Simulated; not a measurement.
# Zr4CuSi4, r2SCAN: a self-consistent calculation at fixed positions

Program: an electronic-structure code (development build), plane waves with its own PAW datasets. The cell is a known structure type with other elements put in, then strained and with its atoms displaced. It was generated, and needn't be a real material.

## Input

Lengths are in Å, energies in eV and positions fractional. Keys for the starting density, mixing and convergence are left out.

```yaml
crystal:
  lattice:
    - [0.003295, 3.703168, 0.035576]
    - [4.73694, -1.847325, -0.010262]
    - [-1.868596, 1.772727, -7.951429]
  atoms:
    - { symbol: Zr, position: [0.131956, 0.842625, 0.625743] }
    - { symbol: Zr, position: [0.830252, 0.127764, 0.372625] }
    - { symbol: Zr, position: [0.678712, 0.308153, 0.862646] }
    - { symbol: Zr, position: [0.226188, 0.61253, 0.141567] }
    - { symbol: Cu, position: [0.986881, 0.992768, 0.981686] }
    - { symbol: Si, position: [0.420187, 0.389005, 0.607144] }
    - { symbol: Si, position: [0.619461, 0.591078, 0.378519] }
    - { symbol: Si, position: [0.550868, 0.799617, 0.840375] }
    - { symbol: Si, position: [0.570876, 0.198372, 0.151315] }
kpoints:
  mp_grid: { grid: [5, 4, 3], shift: [0.0, 0.0, 0.5] }
magnetization:
  spin_polarized: false
scf:
  occupations: { method: gaussian, width: 0.0192 }
  lower_state_search: "off"
hamiltonian:
  pseudopotentials: { kind: paw }
  xc: r2scan
basis:
  ecutwfc: 500
```

## Result

- Free energy: -25971.8022 eV per cell, -2885.7558 eV per atom (its zero depends on the PAW datasets)
- Energy extrapolated to zero smearing: -25971.8019 eV per cell
- Valence electrons: 83
- k-points at the start of the run: 31
- Spin: not polarised

Electrons near each atom are the smooth valence density's integral over a sphere (radii in Å: Zr 1.40, Cu 1.40, Si 1.40). The spheres may overlap, only waves up to 11 Å⁻¹ are summed, and the values aren't ionic charges.

| Atom | Electrons |
|---|---|
| Zr 1 | 10.31 |
| Zr 2 | 10.34 |
| Zr 3 | 10.41 |
| Zr 4 | 10.26 |
| Cu 5 | 19.43 |
| Si 6 | 3.89 |
| Si 7 | 3.99 |
| Si 8 | 4.44 |
| Si 9 | 4.20 |

Long-wave Fourier components of the smooth valence density, as its integral over the cell times exp(-iG·r), in electrons:

| h k l | d, Å | Re | Im |
|---|---|---|---|
| 0 0 1 | 7.965 | 15.5 | 1.70 |
| 0 1 0 | 4.612 | 15.6 | -0.97 |
| 0 1 -1 | 4.460 | 7.66 | -5.53 |
| 0 0 2 | 3.983 | 11.6 | 3.77 |
| 0 1 1 | 3.644 | 6.05 | 2.31 |
| 1 0 0 | 3.430 | 16.0 | 3.21 |
| 0 1 -2 | 3.429 | -1.20 | -6.57 |
| 1 -1 1 | 3.410 | 23.2 | 4.21 |
| 1 -1 0 | 3.316 | 3.84 | -0.12 |
| 1 0 1 | 3.287 | 7.80 | 0.39 |
| 1 0 -1 | 3.029 | 9.63 | 1.20 |
| 1 -1 2 | 2.980 | 11.1 | 4.19 |
| 1 -1 -1 | 2.801 | -2.51 | -2.00 |
| 1 0 2 | 2.756 | -5.53 | 0.27 |

This state isn't known to be the ground state.
